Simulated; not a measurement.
# KAg2S4Lu, r2SCAN: a self-consistent calculation at fixed positions

Program: an electronic-structure code (development build), plane waves with its own PAW datasets. The cell is a known structure type with other elements put in, at an estimated volume. It was generated, and needn't be a real material.

## Input

Lengths are in Å, energies in eV and positions fractional. Keys for the starting density, mixing and convergence are left out.

```yaml
crystal:
  lattice:
    - [-3.428087, 3.428087, 4.200725]
    - [3.428087, -3.428087, 4.200725]
    - [3.428087, 3.428087, -4.200725]
  atoms:
    - { symbol: K, position: [0.0, 0.0, 0.0] }
    - { symbol: Ag, position: [0.75, 0.25, 0.5] }
    - { symbol: Ag, position: [0.25, 0.75, 0.5] }
    - { symbol: S, position: [0.857, 0.459, 0.0] }
    - { symbol: S, position: [0.541, 0.541, 0.398] }
    - { symbol: S, position: [0.459, 0.857, 0.0] }
    - { symbol: S, position: [0.143, 0.143, 0.602] }
    - { symbol: Lu, position: [0.5, 0.5, 0.0] }
kpoints:
  mp_grid: { grid: [4, 4, 4], shift: [0.0, 0.0, 0.0] }
magnetization:
  spin_polarized: false
scf:
  occupations: { method: cold, width: 0.1199 }
  lower_state_search: "off"
hamiltonian:
  pseudopotentials: { kind: paw }
  xc: r2scan
basis:
  ecutwfc: 500
```

## Result

- Free energy: -35123.1924 eV per cell, -4390.3990 eV per atom (its zero depends on the PAW datasets)
- Energy extrapolated to zero smearing: -35123.1922 eV per cell
- Valence electrons: 96
- k-points at the start of the run: 13
- Spin: not polarised

Electrons near each atom are the smooth valence density's integral over a sphere (radii in Å: K 1.40, Ag 1.40, S 1.32, Lu 1.40). The spheres may overlap, only waves up to 11 Å⁻¹ are summed, and the values aren't ionic charges.

| Atom | Electrons |
|---|---|
| K 1 | 7.83 |
| Ag 2 | 17.91 |
| Ag 3 | 17.91 |
| S 4 | 5.40 |
| S 5 | 5.40 |
| S 6 | 5.40 |
| S 7 | 5.40 |
| Lu 8 | 23.45 |

Long-wave Fourier components of the smooth valence density, as its integral over the cell times exp(-iG·r), in electrons:

| h k l | d, Å | Re | Im |
|---|---|---|---|
| 0 1 0 | 5.312 | -17.7 | 0.00 |
| 0 1 -1 | 5.312 | -17.7 | 0.00 |
| 1 0 0 | 5.312 | -17.7 | 0.00 |
| 1 0 -1 | 5.312 | -17.7 | 0.00 |
| 0 0 1 | 4.848 | -2.05 | 0.00 |
| 1 -1 0 | 4.848 | -2.05 | 0.00 |
| 1 1 -1 | 4.201 | -10.2 | 0.00 |
| 1 -1 1 | 3.428 | 41.2 | 0.00 |
| 1 -1 -1 | 3.428 | 41.2 | 0.00 |
| 0 2 -1 | 3.175 | 48.7 | 9.65 |
| 1 1 0 | 3.175 | 48.7 | -9.65 |
| 1 1 -2 | 3.175 | 48.7 | -9.65 |
| 2 0 -1 | 3.175 | 48.7 | 9.65 |
| 0 1 1 | 2.880 | -10.7 | 4.71 |

This state isn't known to be the ground state.
